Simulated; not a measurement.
# Ga4Sc2, r2SCAN: a self-consistent calculation at fixed positions

Program: an electronic-structure code (development build), plane waves with its own PAW datasets. The cell matches entry 1523235 of the Crystallography Open Database, at 1.050 times its volume per atom.

## Input

Lengths are in Å, energies in eV and positions fractional. Keys for the starting density, mixing and convergence are left out.

```yaml
crystal:
  lattice:
    - [-2.103698, 3.360836, 4.021417]
    - [4.207396, 0.0, 0.0]
    - [2.103698, 3.360836, -4.021417]
  atoms:
    - { symbol: Ga, position: [0.202, 0.159, 0.884] }
    - { symbol: Ga, position: [0.616, 0.159, 0.298] }
    - { symbol: Ga, position: [0.798, 0.841, 0.116] }
    - { symbol: Ga, position: [0.384, 0.841, 0.702] }
    - { symbol: Sc, position: [0.807, 0.557, 0.693] }
    - { symbol: Sc, position: [0.193, 0.443, 0.307] }
kpoints:
  mp_grid: { grid: [4, 5, 4], shift: [0.5, 0.5, 0.5] }
magnetization:
  spin_polarized: false
scf:
  occupations: { method: fermi_dirac }
  lower_state_search: "off"
hamiltonian:
  pseudopotentials: { kind: paw }
  xc: r2scan
basis:
  ecutwfc: 500
```

## Result

- Free energy: -19445.9322 eV per cell, -3240.9887 eV per atom (its zero depends on the PAW datasets)
- Energy extrapolated to zero smearing: -19445.8740 eV per cell
- Valence electrons: 74
- k-points at the start of the run: 26
- Spin: not polarised

Electrons near each atom are the smooth valence density's integral over a sphere (radii in Å: Ga 1.40, Sc 1.40). The spheres may overlap, only waves up to 11 Å⁻¹ are summed, and the values aren't ionic charges.

| Atom | Electrons |
|---|---|
| Ga 1 | 12.18 |
| Ga 2 | 12.18 |
| Ga 3 | 12.18 |
| Ga 4 | 12.18 |
| Sc 5 | 9.40 |
| Sc 6 | 9.40 |

Long-wave Fourier components of the smooth valence density, as its integral over the cell times exp(-iG·r), in electrons:

| h k l | d, Å | Re | Im |
|---|---|---|---|
| 0 0 1 | 5.158 | 3.92 | 0.00 |
| 1 0 0 | 5.158 | -3.92 | 0.00 |
| 1 0 -1 | 4.021 | -5.62 | 0.00 |
| 0 1 0 | 3.728 | 8.10 | 0.00 |
| 1 -1 -1 | 3.728 | 8.11 | 0.00 |
| 1 0 1 | 3.361 | 19.4 | 0.00 |
| 0 1 -1 | 2.668 | 15.7 | 0.00 |
| 1 1 0 | 2.668 | -15.7 | 0.00 |
| 1 -1 -2 | 2.668 | 15.7 | 0.00 |
| 2 -1 -1 | 2.668 | -15.7 | 0.00 |
| 0 0 2 | 2.579 | -20.0 | 0.00 |
| 2 0 0 | 2.579 | -20.0 | 0.00 |
| 0 1 2 | 2.496 | 24.8 | 0.00 |
| 1 1 1 | 2.496 | 24.8 | 0.00 |

This state isn't known to be the ground state.
